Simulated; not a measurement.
# SmPd2Ga2, PBE: a self-consistent calculation at fixed positions

Program: an electronic-structure code (development build), plane waves with its own PAW datasets. The cell is strained, with displaced atoms. It was generated, and needn't be a real material.

## Input

Lengths are in Å, energies in eV and positions fractional. Keys for the starting density, mixing and convergence are left out.

```yaml
crystal:
  lattice:
    - [0.002316, 4.280369, 0.032879]
    - [4.273148, 0.002316, 0.028604]
    - [2.102413, 2.100744, -5.2529]
  atoms:
    - { symbol: Sm, position: [0.889254, 0.9612, 0.058323] }
    - { symbol: Pd, position: [0.767074, 0.170143, 0.478313] }
    - { symbol: Pd, position: [0.239526, 0.706056, 0.499869] }
    - { symbol: Ga, position: [0.447758, 0.338475, 0.240536] }
    - { symbol: Ga, position: [0.667769, 0.612569, 0.759005] }
kpoints:
  mp_grid: { grid: [5, 5, 4], shift: [0.0, 0.5, 0.0] }
magnetization:
  spin_polarized: true
scf:
  occupations: { method: fermi_dirac }
hamiltonian:
  pseudopotentials: { kind: paw }
  xc: pbe
basis:
  ecutwfc: 420
```

## Result

- Free energy: -29758.3966 eV per cell, -5951.6793 eV per atom (its zero depends on the PAW datasets)
- Energy extrapolated to zero smearing: -29758.2468 eV per cell
- Valence electrons: 78
- k-points at the start of the run: 51
- Spin: collinear
- Total spin moment of the cell: about 6.0 μB

Electrons near each atom are the smooth valence density's integral over a sphere (radii in Å: Sm 1.40, Pd 1.40, Ga 1.40). The spheres may overlap, only waves up to 11 Å⁻¹ are summed, and the values aren't ionic charges. The spin moments are the program's own, from other spheres that don't overlap.

| Atom | Electrons | Spin moment, μB |
|---|---|---|
| Sm 1 | 13.83 | 5.49 |
| Pd 2 | 17.48 | 0.02 |
| Pd 3 | 17.41 | 0.02 |
| Ga 4 | 12.53 | 0.01 |
| Ga 5 | 12.34 | 0.01 |

Long-wave Fourier components of the smooth valence density, as its integral over the cell times exp(-iG·r), in electrons:

| h k l | d, Å | Re | Im |
|---|---|---|---|
| 0 0 1 | 5.283 | -17.7 | -6.70 |
| 1 0 0 | 3.988 | -4.17 | 12.7 |
| 0 1 0 | 3.980 | 0.15 | 1.74 |
| 1 0 1 | 3.946 | -3.38 | 8.54 |
| 0 1 1 | 3.943 | -9.97 | -6.10 |
| 1 1 1 | 3.025 | 4.06 | -8.95 |
| 1 -1 0 | 3.022 | 2.40 | 4.07 |
| 1 0 -1 | 2.740 | 10.0 | 3.64 |
| 0 1 -1 | 2.736 | 17.8 | 6.09 |
| 0 1 2 | 2.700 | 20.8 | 0.43 |
| 1 0 2 | 2.699 | 17.8 | -4.54 |
| 1 1 0 | 2.649 | 24.3 | 13.7 |
| 0 0 2 | 2.641 | 9.29 | -2.35 |
| 1 -1 -1 | 2.625 | 26.1 | -5.55 |

This state isn't known to be the ground state. An open f shell has many self-consistent states, and a run often ends in a higher one.
